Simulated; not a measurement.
# Na4O8CoRuGe2, a composed functional: a self-consistent calculation at fixed positions

Program: an electronic-structure code (development build), plane waves with its own PAW datasets. The cell is a crystal's, with a point defect. It was generated, and needn't be a real material.

## Input

Lengths are in Å, energies in eV and positions fractional. Keys for the starting density, mixing and convergence are left out.

```yaml
crystal:
  lattice:
    - [5.317103, 0.090541, -0.062617]
    - [0.120963, 7.134673, 0.057479]
    - [-0.065886, 0.044882, 5.689392]
  atoms:
    - { symbol: Na, position: [0.492624, 0.261658, 0.315993] }
    - { symbol: Na, position: [0.955488, 0.754696, 0.672965] }
    - { symbol: O, position: [0.992118, 0.219203, 0.353109] }
    - { symbol: O, position: [0.4174, 0.709963, 0.631096] }
    - { symbol: O, position: [0.41842, 0.55116, 0.184722] }
    - { symbol: O, position: [0.936105, 0.034235, 0.855612] }
    - { symbol: O, position: [0.363985, 0.941444, 0.207664] }
    - { symbol: O, position: [0.884325, 0.454115, 0.82351] }
    - { symbol: Na, position: [0.998312, 0.480317, 0.1725] }
    - { symbol: Na, position: [0.519886, 0.002013, 0.835741] }
    - { symbol: Co, position: [0.017895, 0.97692, 0.1624] }
    - { symbol: Ru, position: [0.485057, 0.497547, 0.789627] }
    - { symbol: O, position: [0.816403, 0.813185, 0.30909] }
    - { symbol: O, position: [0.307123, 0.302936, 0.744504] }
    - { symbol: Ge, position: [0.95911, 0.258877, 0.72886] }
    - { symbol: Ge, position: [0.552271, 0.70957, 0.290506] }
kpoints:
  mp_grid: { grid: [4, 3, 3], shift: [0.0, 0.0, 0.0] }
magnetization:
  spin_polarized: false
scf:
  occupations: { method: fermi_dirac }
  lower_state_search: "off"
hamiltonian:
  pseudopotentials: { kind: paw }
  xc: { exchange: r2scan, correlation: pbesol }
basis:
  ecutwfc: 500
```

## Result

- Free energy: -30165.7765 eV per cell, -1885.3610 eV per atom (its zero depends on the PAW datasets)
- Energy extrapolated to zero smearing: -30165.6481 eV per cell
- Valence electrons: 145
- k-points at the start of the run: 19
- Spin: not polarised

Electrons near each atom are the smooth valence density's integral over a sphere (radii in Å: Na 1.40, O 0.95, Co 1.39, Ru 1.40, Ge 1.40). The spheres may overlap, only waves up to 11 Å⁻¹ are summed, and the values aren't ionic charges.

| Atom | Electrons |
|---|---|
| Na 1 | 8.32 |
| Na 2 | 8.43 |
| O 3 | 5.59 |
| O 4 | 5.79 |
| O 5 | 6.06 |
| O 6 | 5.82 |
| O 7 | 5.72 |
| O 8 | 6.01 |
| Na 9 | 8.61 |
| Na 10 | 8.39 |
| Co 11 | 17.38 |
| Ru 12 | 16.08 |
| O 13 | 5.95 |
| O 14 | 5.90 |
| Ge 15 | 14.98 |
| Ge 16 | 15.80 |

Long-wave Fourier components of the smooth valence density, as its integral over the cell times exp(-iG·r), in electrons:

| h k l | d, Å | Re | Im |
|---|---|---|---|
| 0 1 0 | 7.131 | -2.76 | 1.29 |
| 0 0 1 | 5.688 | 7.71 | -1.38 |
| 1 0 0 | 5.314 | 3.64 | 3.02 |
| 0 1 1 | 4.483 | 22.3 | -17.6 |
| 0 1 -1 | 4.411 | -11.0 | 11.2 |
| 1 1 0 | 4.332 | 14.6 | -14.9 |
| 1 -1 0 | 4.193 | 25.0 | 16.5 |
| 1 0 -1 | 3.930 | 8.21 | -2.90 |
| 1 0 1 | 3.838 | 4.13 | -1.13 |
| 0 2 0 | 3.565 | 4.64 | 6.78 |
| 1 1 -1 | 3.462 | 8.57 | 0.22 |
| 1 1 1 | 3.431 | 1.36 | 0.06 |
| 1 -1 -1 | 3.422 | 3.37 | 6.08 |
| 1 -1 1 | 3.330 | -4.97 | -11.2 |

This state isn't known to be the ground state.
